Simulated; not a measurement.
# Sb2O2CaP2, a composed functional: a self-consistent calculation at fixed positions

Program: an electronic-structure code (development build), plane waves with its own PAW datasets. The cell is a known structure type with other elements put in, at an estimated volume. It was generated, and needn't be a real material.

## Input

Lengths are in Å, energies in eV and positions fractional. Keys for the starting density, mixing and convergence are left out.

```yaml
crystal:
  lattice:
    - [2.781695, 4.818036, 0.0]
    - [-2.781695, 4.818036, 0.0]
    - [0.0, 0.0, 8.237684]
  atoms:
    - { symbol: Sb, position: [0.6667, 0.6666, 0.7] }
    - { symbol: Sb, position: [0.3333, 0.3334, 0.3] }
    - { symbol: O, position: [0.6667, 0.6666, 0.45] }
    - { symbol: O, position: [0.3333, 0.3334, 0.55] }
    - { symbol: Ca, position: [0.0, 0.0, 0.0] }
    - { symbol: P, position: [0.6667, 0.6666, 0.25] }
    - { symbol: P, position: [0.3333, 0.3334, 0.75] }
kpoints:
  mp_grid: { grid: [4, 4, 3], shift: [0.0, 0.0, 0.0] }
magnetization:
  spin_polarized: false
scf:
  occupations: { method: fermi_dirac, width: 0.0199 }
  lower_state_search: "off"
hamiltonian:
  pseudopotentials: { kind: paw }
  xc:
    exchange: { pbe: { weight: 1.0, kappa: 0.72, mu: 0.1839 } }
    correlation: { pbe: { weight: 1.0, beta: 0.0797 } }
basis:
  ecutwfc: 420
```

## Result

- Free energy: -17317.1365 eV per cell, -2473.8766 eV per atom (its zero depends on the PAW datasets)
- Energy extrapolated to zero smearing: -17317.1331 eV per cell
- Valence electrons: 62
- k-points at the start of the run: 17
- Spin: not polarised

Electrons near each atom are the smooth valence density's integral over a sphere (radii in Å: Sb 1.40, O 0.95, Ca 1.40, P 1.39). The spheres may overlap, only waves up to 11 Å⁻¹ are summed, and the values aren't ionic charges.

| Atom | Electrons |
|---|---|
| Sb 1 | 12.90 |
| Sb 2 | 12.90 |
| O 3 | 5.75 |
| O 4 | 5.75 |
| Ca 5 | 8.18 |
| P 6 | 4.84 |
| P 7 | 4.84 |

Long-wave Fourier components of the smooth valence density, as its integral over the cell times exp(-iG·r), in electrons:

| h k l | d, Å | Re | Im |
|---|---|---|---|
| 0 0 1 | 8.238 | -10.6 | 0.00 |
| 0 1 0 | 4.818 | -13.0 | 0.00 |
| 1 0 0 | 4.818 | -13.0 | 0.00 |
| 1 1 0 | 4.818 | -13.0 | 0.00 |
| 0 1 1 | 4.159 | 4.67 | 0.00 |
| 0 1 -1 | 4.159 | 25.4 | 0.00 |
| 1 0 1 | 4.159 | 4.66 | 0.00 |
| 1 0 -1 | 4.159 | 25.4 | 0.00 |
| 1 1 1 | 4.159 | 25.4 | 0.00 |
| 1 1 -1 | 4.159 | 4.66 | 0.00 |
| 0 0 2 | 4.119 | -8.43 | 0.00 |
| 0 1 2 | 3.131 | 16.0 | 0.00 |
| 0 1 -2 | 3.131 | 6.56 | 0.00 |
| 1 0 2 | 3.131 | 16.0 | 0.00 |

This state isn't known to be the ground state.
